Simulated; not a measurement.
# AgNO2Cu, r2SCAN: a self-consistent calculation at fixed positions

Program: an electronic-structure code (development build), plane waves with its own PAW datasets. The cell is a crystal's, with a point defect. It was generated, and needn't be a real material.

## Input

Lengths are in Å, energies in eV and positions fractional. Keys for the starting density, mixing and convergence are left out.

```yaml
crystal:
  lattice:
    - [-1.84566, 3.28243, 2.751054]
    - [3.710839, -0.004145, 0.018191]
    - [1.838399, 3.300559, -2.777559]
  atoms:
    - { symbol: Ag, position: [0.981094, 0.981668, 0.007668] }
    - { symbol: "N", position: [0.37131, 0.360457, 0.634276] }
    - { symbol: O, position: [0.66437, 0.502021, 0.625162] }
    - { symbol: O, position: [0.315134, 0.478865, 0.34601] }
    - { symbol: Cu, position: [0.490496, 0.104182, 0.348342] }
kpoints:
  mp_grid: { grid: [4, 6, 4], shift: [0.0, 0.5, 0.0] }
magnetization:
  spin_polarized: false
scf:
  occupations: { method: fermi_dirac }
  lower_state_search: "off"
hamiltonian:
  pseudopotentials: { kind: paw }
  xc: r2scan
basis:
  ecutwfc: 500
```

## Result

- Free energy: -15749.5611 eV per cell, -3149.9122 eV per atom (its zero depends on the PAW datasets)
- Energy extrapolated to zero smearing: -15749.5247 eV per cell
- Valence electrons: 55
- k-points at the start of the run: 48
- Spin: not polarised

Electrons near each atom are the smooth valence density's integral over a sphere (radii in Å: Ag 1.40, N 1.02, O 0.95, Cu 1.40). The spheres may overlap, only waves up to 11 Å⁻¹ are summed, and the values aren't ionic charges.

| Atom | Electrons |
|---|---|
| Ag 1 | 17.92 |
| N 2 | 6.03 |
| O 3 | 5.99 |
| O 4 | 5.97 |
| Cu 5 | 18.70 |

Long-wave Fourier components of the smooth valence density, as its integral over the cell times exp(-iG·r), in electrons:

| h k l | d, Å | Re | Im |
|---|---|---|---|
| 0 0 1 | 4.258 | -3.28 | -11.8 |
| 1 0 0 | 4.225 | -8.46 | -2.29 |
| 1 0 1 | 3.291 | 21.1 | 13.1 |
| 1 -1 0 | 3.236 | 10.0 | -10.1 |
| 0 1 1 | 3.229 | 7.49 | -2.63 |
| 0 1 0 | 3.098 | 13.6 | -10.6 |
| 1 -1 -1 | 3.070 | 16.1 | -4.37 |
| 1 0 -1 | 2.773 | 28.2 | -6.36 |
| 1 -1 1 | 2.263 | 9.53 | 14.1 |
| 1 1 1 | 2.249 | 22.9 | 5.08 |
| 0 1 2 | 2.248 | 13.9 | 14.2 |
| 2 -1 0 | 2.242 | 20.6 | 8.58 |
| 0 0 2 | 2.129 | 3.45 | 8.25 |
| 0 1 -1 | 2.119 | 13.5 | 15.3 |

This state isn't known to be the ground state.
